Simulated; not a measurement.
# Lu2Cl2O4H4, r2SCAN: a self-consistent calculation at fixed positions

Program: an electronic-structure code (development build), plane waves with its own PAW datasets. The cell matches entry 4315699 of the Crystallography Open Database, at 1.042 times its volume per atom.

## Input

Lengths are in Å, energies in eV and positions fractional. Keys for the starting density, mixing and convergence are left out.

```yaml
crystal:
  lattice:
    - [6.269768, 0.0, 0.0]
    - [0.0, 3.562085, 0.0]
    - [-1.709766, 0.0, 6.418555]
  atoms:
    - { symbol: Lu, position: [0.27931, 0.25, 0.10637] }
    - { symbol: Lu, position: [0.72069, 0.75, 0.89363] }
    - { symbol: Cl, position: [0.2271, 0.75, 0.4222] }
    - { symbol: Cl, position: [0.7729, 0.25, 0.5778] }
    - { symbol: O, position: [0.1052, 0.75, 0.906] }
    - { symbol: O, position: [0.8948, 0.25, 0.094] }
    - { symbol: H, position: [0.131, 0.75, 0.7645] }
    - { symbol: H, position: [0.869, 0.25, 0.2355] }
    - { symbol: O, position: [0.5412, 0.75, 0.1582] }
    - { symbol: O, position: [0.4588, 0.25, 0.8418] }
    - { symbol: H, position: [0.6442, 0.75, 0.2996] }
    - { symbol: H, position: [0.3558, 0.25, 0.7004] }
kpoints:
  mp_grid: { grid: [3, 5, 3], shift: [0.5, 0.5, 0.0] }
magnetization:
  spin_polarized: false
scf:
  occupations: { method: cold, width: 0.0158 }
  lower_state_search: "off"
hamiltonian:
  pseudopotentials: { kind: paw }
  xc: r2scan
basis:
  ecutwfc: 500
```

## Result

- Free energy: -34009.1502 eV per cell, -2834.0959 eV per atom (its zero depends on the PAW datasets)
- Energy extrapolated to zero smearing: -34009.1502 eV per cell
- Valence electrons: 92
- k-points at the start of the run: 15
- Spin: not polarised

Electrons near each atom are the smooth valence density's integral over a sphere (radii in Å: Lu 1.40, Cl 1.28, O 0.95, H 0.66). The spheres may overlap, only waves up to 11 Å⁻¹ are summed, and the values aren't ionic charges.

| Atom | Electrons |
|---|---|
| Lu 1 | 22.79 |
| Lu 2 | 22.79 |
| Cl 3 | 6.26 |
| Cl 4 | 6.26 |
| O 5 | 5.90 |
| O 6 | 5.90 |
| H 7 | 0.98 |
| H 8 | 0.98 |
| O 9 | 5.89 |
| O 10 | 5.89 |
| H 11 | 0.98 |
| H 12 | 0.98 |

Long-wave Fourier components of the smooth valence density, as its integral over the cell times exp(-iG·r), in electrons:

| h k l | d, Å | Re | Im |
|---|---|---|---|
| 0 0 1 | 6.419 | 39.8 | 0.00 |
| 1 0 0 | 6.059 | -8.30 | 0.00 |
| 1 0 -1 | 5.111 | 17.0 | 0.00 |
| 1 0 1 | 3.930 | -25.8 | 0.00 |
| 0 0 2 | 3.209 | 10.5 | 0.00 |
| 1 0 -2 | 3.197 | 25.7 | 0.00 |
| 0 1 1 | 3.115 | -15.6 | 0.00 |
| 0 1 -1 | 3.115 | 15.6 | 0.00 |
| 1 1 0 | 3.071 | -23.7 | 0.00 |
| 1 -1 0 | 3.071 | 23.7 | 0.00 |
| 2 0 -1 | 3.060 | -21.0 | 0.00 |
| 2 0 0 | 3.029 | -29.1 | 0.00 |
| 1 1 -1 | 2.922 | -20.3 | 0.00 |
| 1 -1 -1 | 2.922 | 20.3 | 0.00 |

This state isn't known to be the ground state.
